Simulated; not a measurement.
# SrSe, r2SCAN: a self-consistent calculation at fixed positions

Program: an electronic-structure code (development build), plane waves with its own PAW datasets. The cell is a known structure type with other elements put in, at an estimated volume. It was generated, and needn't be a real material.

## Input

Lengths are in Å, energies in eV and positions fractional. Keys for the starting density, mixing and convergence are left out.

```yaml
crystal:
  lattice:
    - [0.0, 3.104315, 3.104315]
    - [3.104315, 0.0, 3.104315]
    - [3.104315, 3.104315, 0.0]
  atoms:
    - { symbol: Sr, position: [0.0, 0.0, 0.0] }
    - { symbol: Se, position: [0.5, 0.5, 0.5] }
kpoints:
  mp_grid: { grid: [5, 5, 5], shift: [0.0, 0.0, 0.0] }
magnetization:
  spin_polarized: false
scf:
  occupations: { method: fermi_dirac }
  lower_state_search: "off"
hamiltonian:
  pseudopotentials: { kind: paw }
  xc: r2scan
basis:
  ecutwfc: 500
```

## Result

- Free energy: -9037.9899 eV per cell, -4518.9950 eV per atom (its zero depends on the PAW datasets)
- Energy extrapolated to zero smearing: -9037.9899 eV per cell
- Valence electrons: 26
- k-points at the start of the run: 10
- Spin: not polarised

Electrons near each atom are the smooth valence density's integral over a sphere (radii in Å: Sr 1.40, Se 1.40). The spheres may overlap, only waves up to 11 Å⁻¹ are summed, and the values aren't ionic charges.

| Atom | Electrons |
|---|---|
| Sr 1 | 8.04 |
| Se 2 | 15.18 |

Long-wave Fourier components of the smooth valence density, as its integral over the cell times exp(-iG·r), in electrons:

| h k l | d, Å | Re | Im |
|---|---|---|---|
| 0 1 0 | 3.585 | -6.65 | 0.00 |
| 1 0 0 | 3.585 | -6.65 | 0.00 |
| 1 1 1 | 3.585 | -6.65 | 0.00 |
| 0 0 1 | 3.585 | -6.65 | 0.00 |
| 0 1 1 | 3.104 | 16.1 | 0.00 |
| 1 0 1 | 3.104 | 16.1 | 0.00 |
| 1 1 0 | 3.104 | 16.1 | 0.00 |
| 0 1 -1 | 2.195 | 11.3 | 0.00 |
| 1 0 -1 | 2.195 | 11.3 | 0.00 |
| 1 1 2 | 2.195 | 11.3 | 0.00 |
| 1 2 1 | 2.195 | 11.3 | 0.00 |
| 1 -1 0 | 2.195 | 11.3 | 0.00 |
| 2 1 1 | 2.195 | 11.3 | 0.00 |
| 1 2 2 | 1.872 | -5.22 | 0.00 |

This state isn't known to be the ground state.
